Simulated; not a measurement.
# SYb, PBE: a self-consistent calculation at fixed positions

Program: an electronic-structure code (development build), plane waves with its own PAW datasets. The cell is a known structure type with other elements put in, at an estimated volume. It was generated, and needn't be a real material.

## Input

Lengths are in Å, energies in eV and positions fractional. Keys for the starting density, mixing and convergence are left out.

```yaml
crystal:
  lattice:
    - [0.0, 2.748751, 2.748751]
    - [2.748751, 0.0, 2.748751]
    - [2.748751, 2.748751, 0.0]
  atoms:
    - { symbol: S, position: [0.0, 0.0, 0.0] }
    - { symbol: Yb, position: [0.5, 0.5, 0.5] }
kpoints:
  mp_grid: { grid: [6, 6, 6], shift: [0.0, 0.0, 0.0] }
magnetization:
  spin_polarized: false
scf:
  occupations: { method: fermi_dirac }
  lower_state_search: "off"
hamiltonian:
  pseudopotentials: { kind: paw }
  xc: pbe
basis:
  ecutwfc: 420
```

## Result

- Free energy: -14701.3360 eV per cell, -7350.6680 eV per atom (its zero depends on the PAW datasets)
- Energy extrapolated to zero smearing: -14701.3072 eV per cell
- Valence electrons: 30
- k-points at the start of the run: 16
- Spin: not polarised

Electrons near each atom are the smooth valence density's integral over a sphere (radii in Å: S 1.32, Yb 1.40). The spheres may overlap, only waves up to 11 Å⁻¹ are summed, and the values aren't ionic charges.

| Atom | Electrons |
|---|---|
| S 1 | 5.51 |
| Yb 2 | 22.16 |

Long-wave Fourier components of the smooth valence density, as its integral over the cell times exp(-iG·r), in electrons:

| h k l | d, Å | Re | Im |
|---|---|---|---|
| 0 0 1 | 3.174 | -14.1 | 0.00 |
| 0 1 0 | 3.174 | -14.1 | 0.00 |
| 1 0 0 | 3.174 | -14.1 | 0.00 |
| 1 1 1 | 3.174 | -14.1 | 0.00 |
| 0 1 1 | 2.749 | 17.9 | 0.00 |
| 1 0 1 | 2.749 | 17.9 | 0.00 |
| 1 1 0 | 2.749 | 17.9 | 0.00 |
| 0 1 -1 | 1.944 | 12.2 | 0.00 |
| 1 0 -1 | 1.944 | 12.2 | 0.00 |
| 1 1 2 | 1.944 | 12.2 | 0.00 |
| 1 2 1 | 1.944 | 12.2 | 0.00 |
| 1 -1 0 | 1.944 | 12.2 | 0.00 |
| 2 1 1 | 1.944 | 12.2 | 0.00 |
| 0 1 2 | 1.658 | -9.25 | 0.00 |

This state isn't known to be the ground state.
